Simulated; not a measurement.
# Sc2, a composed functional: a self-consistent calculation at fixed positions

Program: an electronic-structure code (development build), plane waves with its own PAW datasets. The cell matches entry 9010985 of the Crystallography Open Database, at 1.049 times its volume per atom.

## Input

Lengths are in Å, energies in eV and positions fractional. Keys for the starting density, mixing and convergence are left out.

```yaml
crystal:
  lattice:
    - [3.362185, 0.0, 0.0]
    - [-1.681093, 2.91174, 0.0]
    - [0.0, 0.0, 5.358057]
  atoms:
    - { symbol: Sc, position: [0.33333, 0.66667, 0.25] }
    - { symbol: Sc, position: [0.66666, 0.33333, 0.75] }
kpoints:
  mp_grid: { grid: [4, 4, 2], shift: [0, 0, 0] }
magnetization:
  spin_polarized: false
scf:
  occupations: { method: fermi_dirac }
hamiltonian:
  pseudopotentials: { kind: paw }
  xc: { preset: r2scan0, exx: 0.151 }
basis:
  ecutwfc: 500
```

## Result

The hybrid ran on the mesh above. Its free energy and density were then corrected to a 6×6×4 mesh, by adding the change that an r2SCAN run showed between the two meshes.

- Free energy: -4280.1913 eV per cell, -2140.0956 eV per atom (its zero depends on the PAW datasets)
- Valence electrons: 22
- k-points at the start of the run: 8
- Spin: not polarised

Electrons near each atom are the smooth valence density's integral over a sphere (radii in Å: Sc 1.40). The spheres may overlap, only waves up to 11 Å⁻¹ are summed, and the values aren't ionic charges.

| Atom | Electrons |
|---|---|
| Sc 1 | 9.33 |
| Sc 2 | 9.33 |

Long-wave Fourier components of the smooth valence density, as its integral over the cell times exp(-iG·r), in electrons:

| h k l | d, Å | Re | Im |
|---|---|---|---|
| 1 -1 0 | 2.912 | -6.02 | 0.00 |
| 0 1 0 | 2.912 | -6.02 | 0.00 |
| 1 0 0 | 2.912 | -6.02 | 0.00 |
| 0 0 2 | 2.679 | -11.1 | 0.00 |
| 1 -1 1 | 2.558 | 9.25 | 0.00 |
| 1 -1 -1 | 2.558 | -9.25 | 0.00 |
| 0 1 1 | 2.558 | 9.25 | 0.00 |
| 0 1 -1 | 2.558 | -9.25 | 0.00 |
| 1 0 1 | 2.558 | -9.25 | 0.00 |
| 1 0 -1 | 2.558 | 9.25 | 0.00 |
| 0 1 2 | 1.972 | 4.09 | 0.00 |
| 0 1 -2 | 1.972 | 4.09 | 0.00 |
| 1 0 2 | 1.972 | 4.09 | 0.00 |
| 1 0 -2 | 1.972 | 4.09 | 0.00 |

This state isn't known to be the ground state.
